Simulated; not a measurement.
# Be2Co2, r2SCAN: a self-consistent calculation at fixed positions

Program: an electronic-structure code (development build), plane waves with its own PAW datasets. The cell is strained, with displaced atoms. It was generated, and needn't be a real material.

## Input

Lengths are in Å, energies in eV and positions fractional. Keys for the starting density, mixing and convergence are left out.

```yaml
crystal:
  lattice:
    - [2.694742, 0.007385, -2.695329]
    - [-0.000368, 2.698998, -0.007753]
    - [2.676107, -0.008121, 2.676695]
  atoms:
    - { symbol: Be, position: [0.924797, 0.051071, 0.993975] }
    - { symbol: Be, position: [0.454427, 0.987151, 0.528539] }
    - { symbol: Co, position: [0.96149, 0.491255, 0.544157] }
    - { symbol: Co, position: [0.506653, 0.424845, 0.023018] }
kpoints:
  mp_grid: { grid: [5, 7, 5], shift: [0.5, 0.0, 0.0] }
magnetization:
  spin_polarized: false
scf:
  occupations: { method: fermi_dirac }
  lower_state_search: "off"
hamiltonian:
  pseudopotentials: { kind: paw }
  xc: r2scan
basis:
  ecutwfc: 500
```

## Result

- Free energy: -10449.3737 eV per cell, -2612.3434 eV per atom (its zero depends on the PAW datasets)
- Energy extrapolated to zero smearing: -10449.3086 eV per cell
- Valence electrons: 38
- k-points at the start of the run: 88
- Spin: not polarised

Electrons near each atom are the smooth valence density's integral over a sphere (radii in Å: Be 1.31, Co 1.39). The spheres may overlap, only waves up to 11 Å⁻¹ are summed, and the values aren't ionic charges.

| Atom | Electrons |
|---|---|
| Be 1 | 2.74 |
| Be 2 | 2.29 |
| Co 3 | 16.98 |
| Co 4 | 17.06 |

Long-wave Fourier components of the smooth valence density, as its integral over the cell times exp(-iG·r), in electrons:

| h k l | d, Å | Re | Im |
|---|---|---|---|
| 1 0 0 | 3.811 | -0.47 | 4.16 |
| 0 0 1 | 3.785 | 0.43 | 2.05 |
| 0 1 0 | 2.699 | -21.6 | -6.25 |
| 1 0 -1 | 2.686 | -21.3 | -6.70 |
| 1 0 1 | 2.685 | -22.7 | 2.97 |
| 1 1 0 | 2.207 | -0.44 | 1.24 |
| 0 1 -1 | 2.202 | 1.32 | -2.72 |
| 1 -1 0 | 2.199 | -1.25 | -6.91 |
| 0 1 1 | 2.193 | 0.30 | -5.65 |
| 1 1 -1 | 1.909 | 15.4 | 9.95 |
| 2 0 0 | 1.906 | 17.1 | 3.50 |
| 1 -1 1 | 1.904 | 16.2 | -6.39 |
| 1 1 1 | 1.903 | 17.9 | 2.76 |
| 1 -1 -1 | 1.898 | 16.6 | 0.80 |

This state isn't known to be the ground state.
